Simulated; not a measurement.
# Tl3Sb3N2Zn2Li2, r2SCAN: a self-consistent calculation at fixed positions

Program: an electronic-structure code (development build), plane waves with its own PAW datasets. The cell is a stack of two films. It was generated, and needn't be a real material.

## Input

Lengths are in Å, energies in eV and positions fractional. Keys for the starting density, mixing and convergence are left out.

```yaml
crystal:
  lattice:
    - [3.663276, -0.002642, -0.010492]
    - [0.866737, -3.448101, -0.007649]
    - [-0.054726, 0.028808, 19.035203]
  atoms:
    - { symbol: Tl, position: [0.530543, 0.079196, 0.06018] }
    - { symbol: Tl, position: [0.519736, 0.085724, 0.302142] }
    - { symbol: Tl, position: [0.527621, 0.09105, 0.539355] }
    - { symbol: Sb, position: [0.020875, 0.576287, 0.183546] }
    - { symbol: Sb, position: [0.024637, 0.583351, 0.421461] }
    - { symbol: Sb, position: [0.032474, 0.598366, 0.658885] }
    - { symbol: "N", position: [0.13381, 0.39151, 0.802791] }
    - { symbol: "N", position: [0.480676, 0.707358, 0.926947] }
    - { symbol: Zn, position: [0.788425, 0.054338, 0.77604] }
    - { symbol: Zn, position: [0.115672, 0.374997, 0.896838] }
    - { symbol: Li, position: [0.481062, 0.741351, 0.83841] }
    - { symbol: Li, position: [0.787234, 0.053893, 0.954392] }
kpoints:
  mp_grid: { grid: [5, 5, 1], shift: [0.5, 0.5, 0.0] }
magnetization:
  spin_polarized: false
scf:
  occupations: { method: fermi_dirac }
  lower_state_search: "off"
hamiltonian:
  pseudopotentials: { kind: paw }
  xc: r2scan
basis:
  ecutwfc: 500
```

## Result

- Free energy: -61700.7700 eV per cell, -5141.7308 eV per atom (its zero depends on the PAW datasets)
- Energy extrapolated to zero smearing: -61700.7207 eV per cell
- Valence electrons: 124
- k-points at the start of the run: 13
- Spin: not polarised

Electrons near each atom are the smooth valence density's integral over a sphere (radii in Å: Tl 1.40, Sb 1.40, N 1.02, Zn 1.40, Li 1.40). The spheres may overlap, only waves up to 11 Å⁻¹ are summed, and the values aren't ionic charges.

| Atom | Electrons |
|---|---|
| Tl 1 | 11.28 |
| Tl 2 | 11.28 |
| Tl 3 | 11.28 |
| Sb 4 | 12.97 |
| Sb 5 | 12.97 |
| Sb 6 | 12.92 |
| N 7 | 4.82 |
| N 8 | 4.74 |
| Zn 9 | 11.29 |
| Zn 10 | 11.90 |
| Li 11 | 4.20 |
| Li 12 | 3.61 |

Long-wave Fourier components of the smooth valence density, as its integral over the cell times exp(-iG·r), in electrons:

| h k l | d, Å | Re | Im |
|---|---|---|---|
| 0 0 1 | 19.035 | 2.22 | 7.35 |
| 0 0 2 | 9.518 | -5.16 | 7.47 |
| 0 0 3 | 6.345 | -7.93 | 1.42 |
| 0 0 4 | 4.759 | -6.23 | 3.40 |
| 0 0 5 | 3.807 | 0.25 | -2.59 |
| 1 0 0 | 3.552 | 11.8 | 0.23 |
| 1 0 -1 | 3.495 | -3.07 | -9.58 |
| 1 0 1 | 3.489 | -6.11 | 6.99 |
| 0 1 0 | 3.447 | -5.01 | -3.59 |
| 0 1 -1 | 3.394 | -1.15 | -5.84 |
| 0 1 1 | 3.390 | 5.62 | -6.40 |
| 1 0 -2 | 3.333 | -18.2 | -4.24 |
| 1 0 2 | 3.323 | -10.6 | -3.30 |
| 0 1 -2 | 3.244 | -3.06 | 0.21 |

This state isn't known to be the ground state.
